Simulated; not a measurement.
# Gd4Mn4Si4, PBE: a self-consistent calculation at fixed positions

Program: an electronic-structure code (development build), plane waves with its own PAW datasets. The cell is strained, with displaced atoms. It was generated, and needn't be a real material.

## Input

Lengths are in Å, energies in eV and positions fractional. Keys for the starting density, mixing and convergence are left out.

```yaml
crystal:
  lattice:
    - [7.880073, 0.087573, 0.161678]
    - [0.043786, 3.886698, -0.01504]
    - [4.084161, 0.016972, 7.263368]
  atoms:
    - { symbol: Gd, position: [0.291375, 0.240804, 0.678351] }
    - { symbol: Gd, position: [0.83389, 0.306531, 0.641643] }
    - { symbol: Gd, position: [0.213222, 0.761333, 0.309623] }
    - { symbol: Gd, position: [0.739705, 0.787248, 0.326283] }
    - { symbol: Mn, position: [0.366664, 0.219278, 0.027254] }
    - { symbol: Mn, position: [0.893779, 0.251522, 0.976366] }
    - { symbol: Mn, position: [0.131632, 0.802469, 0.024605] }
    - { symbol: Mn, position: [0.66778, 0.732324, 0.011381] }
    - { symbol: Si, position: [0.049104, 0.233069, 0.21208] }
    - { symbol: Si, position: [0.487571, 0.269321, 0.203937] }
    - { symbol: Si, position: [0.460012, 0.685087, 0.772324] }
    - { symbol: Si, position: [0.982003, 0.704293, 0.794653] }
kpoints:
  mp_grid: { grid: [3, 5, 3], shift: [0.5, 0.5, 0.5] }
magnetization:
  spin_polarized: false
scf:
  occupations: { method: fermi_dirac }
  lower_state_search: "off"
hamiltonian:
  pseudopotentials: { kind: paw }
  xc: pbe
basis:
  ecutwfc: 420
```

## Result

- Free energy: -55440.8379 eV per cell, -4620.0698 eV per atom (its zero depends on the PAW datasets)
- Energy extrapolated to zero smearing: -55439.1946 eV per cell
- Valence electrons: 148
- k-points at the start of the run: 23
- Spin: not polarised

Electrons near each atom are the smooth valence density's integral over a sphere (radii in Å: Gd 1.40, Mn 1.40, Si 1.40). The spheres may overlap, only waves up to 11 Å⁻¹ are summed, and the values aren't ionic charges.

| Atom | Electrons |
|---|---|
| Gd 1 | 16.05 |
| Gd 2 | 15.94 |
| Gd 3 | 16.20 |
| Gd 4 | 15.94 |
| Mn 5 | 15.02 |
| Mn 6 | 14.80 |
| Mn 7 | 14.94 |
| Mn 8 | 14.77 |
| Si 9 | 4.08 |
| Si 10 | 3.79 |
| Si 11 | 3.46 |
| Si 12 | 3.92 |

Long-wave Fourier components of the smooth valence density, as its integral over the cell times exp(-iG·r), in electrons:

| h k l | d, Å | Re | Im |
|---|---|---|---|
| 0 0 1 | 7.178 | 28.1 | -5.68 |
| 1 0 1 | 7.025 | -1.49 | -1.30 |
| 1 0 0 | 6.788 | 10.6 | -2.85 |
| 1 0 2 | 4.165 | -5.27 | 11.5 |
| 1 0 -1 | 4.017 | 1.90 | -4.96 |
| 2 0 1 | 3.937 | -10.7 | 2.73 |
| 0 1 0 | 3.886 | 3.47 | -0.26 |
| 0 0 2 | 3.589 | 12.0 | -9.23 |
| 2 0 2 | 3.513 | 26.3 | -1.79 |
| 0 1 -1 | 3.429 | -31.6 | 9.66 |
| 1 1 1 | 3.424 | 10.4 | -4.65 |
| 1 1 0 | 3.407 | -5.47 | -7.82 |
| 0 1 1 | 3.405 | 41.3 | -5.79 |
| 2 0 0 | 3.394 | -37.5 | 11.0 |

This state isn't known to be the ground state.
